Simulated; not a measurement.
# MoKRb2F6, HSE06: a self-consistent calculation at fixed positions

Program: an electronic-structure code (development build), plane waves with its own PAW datasets. The cell is strained, with displaced atoms. It was generated, and needn't be a real material.

## Input

Lengths are in Å, energies in eV and positions fractional. Keys for the starting density, mixing and convergence are left out.

```yaml
crystal:
  lattice:
    - [-0.055649, 4.379769, 4.501024]
    - [4.25497, 0.055779, 4.389596]
    - [4.582658, 4.59603, -0.27191]
  atoms:
    - { symbol: Mo, position: [0.994622, 0.005087, 0.996306] }
    - { symbol: K, position: [0.508289, 0.494192, 0.496282] }
    - { symbol: Rb, position: [0.251878, 0.250782, 0.243049] }
    - { symbol: Rb, position: [0.752887, 0.746256, 0.763272] }
    - { symbol: F, position: [0.774992, 0.229483, 0.216633] }
    - { symbol: F, position: [0.237512, 0.778253, 0.212045] }
    - { symbol: F, position: [0.235812, 0.77369, 0.766781] }
    - { symbol: F, position: [0.776504, 0.217622, 0.778219] }
    - { symbol: F, position: [0.223026, 0.231186, 0.769698] }
    - { symbol: F, position: [0.772904, 0.760994, 0.239234] }
kpoints:
  mp_grid: { grid: [2, 2, 2], shift: [0, 0, 0] }
magnetization:
  spin_polarized: false
scf:
  occupations: { method: fermi_dirac }
hamiltonian:
  pseudopotentials: { kind: paw }
  xc: hse06
basis:
  ecutwfc: 420
```

## Result

The hybrid ran on the mesh above. Its free energy and density were then corrected to a 4×4×3 mesh, by adding the change that a PBE run showed between the two meshes.

- Free energy: -17893.0562 eV per cell, -1789.3056 eV per atom (its zero depends on the PAW datasets)
- Valence electrons: 83
- k-points at the start of the run: 8
- Spin: not polarised

Electrons near each atom are the smooth valence density's integral over a sphere (radii in Å: Mo 1.40, K 1.40, Rb 1.40, F 0.96). The spheres may overlap, only waves up to 11 Å⁻¹ are summed, and the values aren't ionic charges.

| Atom | Electrons |
|---|---|
| Mo 1 | 12.88 |
| K 2 | 7.96 |
| Rb 3 | 7.44 |
| Rb 4 | 7.44 |
| F 5 | 6.78 |
| F 6 | 6.76 |
| F 7 | 6.76 |
| F 8 | 6.78 |
| F 9 | 6.75 |
| F 10 | 6.74 |

Long-wave Fourier components of the smooth valence density, as its integral over the cell times exp(-iG·r), in electrons:

| h k l | d, Å | Re | Im |
|---|---|---|---|
| 0 0 1 | 5.503 | 11.0 | 0.22 |
| 1 0 0 | 5.160 | 9.14 | 0.59 |
| 1 1 1 | 5.084 | 9.24 | 0.28 |
| 0 1 0 | 4.993 | 9.04 | -0.49 |
| 1 1 0 | 4.567 | 17.8 | -1.45 |
| 1 0 1 | 4.452 | 18.4 | 1.01 |
| 0 1 1 | 4.429 | 18.2 | 0.44 |
| 1 0 -1 | 3.321 | 12.4 | -0.65 |
| 0 1 -1 | 3.240 | 12.3 | -1.23 |
| 1 1 2 | 3.237 | 12.7 | -1.05 |
| 2 1 1 | 3.139 | 11.6 | -0.16 |
| 1 2 1 | 3.055 | 10.9 | -0.16 |
| 1 -1 0 | 3.051 | 11.1 | 0.58 |
| 1 1 -1 | 2.849 | 2.54 | -0.54 |

This state isn't known to be the ground state.
